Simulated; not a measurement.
# Ir4Th2, a composed functional: a self-consistent calculation at fixed positions

Program: an electronic-structure code (development build), plane waves with its own PAW datasets. The cell matches entry 1538761 of the Crystallography Open Database, at 1.034 times its volume per atom.

## Input

Lengths are in Å, energies in eV and positions fractional. Keys for the starting density, mixing and convergence are left out.

```yaml
crystal:
  lattice:
    - [0.0, 3.863832, 3.863832]
    - [3.863832, 0.0, 3.863832]
    - [3.863832, 3.863832, 0.0]
  atoms:
    - { symbol: Ir, position: [0.625, 0.625, 0.625] }
    - { symbol: Ir, position: [0.125, 0.625, 0.625] }
    - { symbol: Ir, position: [0.625, 0.625, 0.125] }
    - { symbol: Ir, position: [0.625, 0.125, 0.625] }
    - { symbol: Th, position: [0.0, 0.0, 0.0] }
    - { symbol: Th, position: [0.25, 0.25, 0.25] }
kpoints:
  mp_grid: { grid: [2, 2, 2], shift: [0, 0, 0] }
magnetization:
  spin_polarized: false
scf:
  occupations: { method: cold, width: 0.1897 }
hamiltonian:
  pseudopotentials: { kind: paw }
  xc: { preset: r2scan0, exx: 0.148 }
basis:
  ecutwfc: 500
```

## Result

The hybrid ran on the mesh above. Its free energy and density were then corrected to a 4×4×4 mesh, by adding the change that an r2SCAN run showed between the two meshes.

- Free energy: -74275.9550 eV per cell, -12379.3258 eV per atom (its zero depends on the PAW datasets)
- Valence electrons: 92
- k-points at the start of the run: 3
- Spin: not polarised

Electrons near each atom are the smooth valence density's integral over a sphere (radii in Å: Ir 1.40, Th 1.40). The spheres may overlap, only waves up to 11 Å⁻¹ are summed, and the values aren't ionic charges.

| Atom | Electrons |
|---|---|
| Ir 1 | 16.13 |
| Ir 2 | 16.13 |
| Ir 3 | 16.13 |
| Ir 4 | 16.13 |
| Th 5 | 8.59 |
| Th 6 | 8.59 |

Long-wave Fourier components of the smooth valence density, as its integral over the cell times exp(-iG·r), in electrons:

| h k l | d, Å | Re | Im |
|---|---|---|---|
| 0 0 1 | 4.462 | -11.9 | 11.9 |
| 0 1 0 | 4.462 | -11.9 | 11.9 |
| 1 0 0 | 4.462 | -11.9 | 11.9 |
| 1 1 1 | 4.462 | -11.9 | -11.9 |
| 0 1 -1 | 2.732 | 5.88 | 0.00 |
| 1 0 -1 | 2.732 | 5.88 | 0.00 |
| 1 1 2 | 2.732 | 5.88 | 0.00 |
| 1 2 1 | 2.732 | 5.88 | 0.00 |
| 1 -1 0 | 2.732 | 5.88 | 0.00 |
| 2 1 1 | 2.732 | 5.88 | 0.00 |
| 0 1 2 | 2.330 | 12.3 | 12.3 |
| 0 2 1 | 2.330 | 12.3 | 12.3 |
| 1 0 2 | 2.330 | 12.3 | 12.3 |
| 1 1 -1 | 2.330 | 12.3 | -12.3 |

This state isn't known to be the ground state.
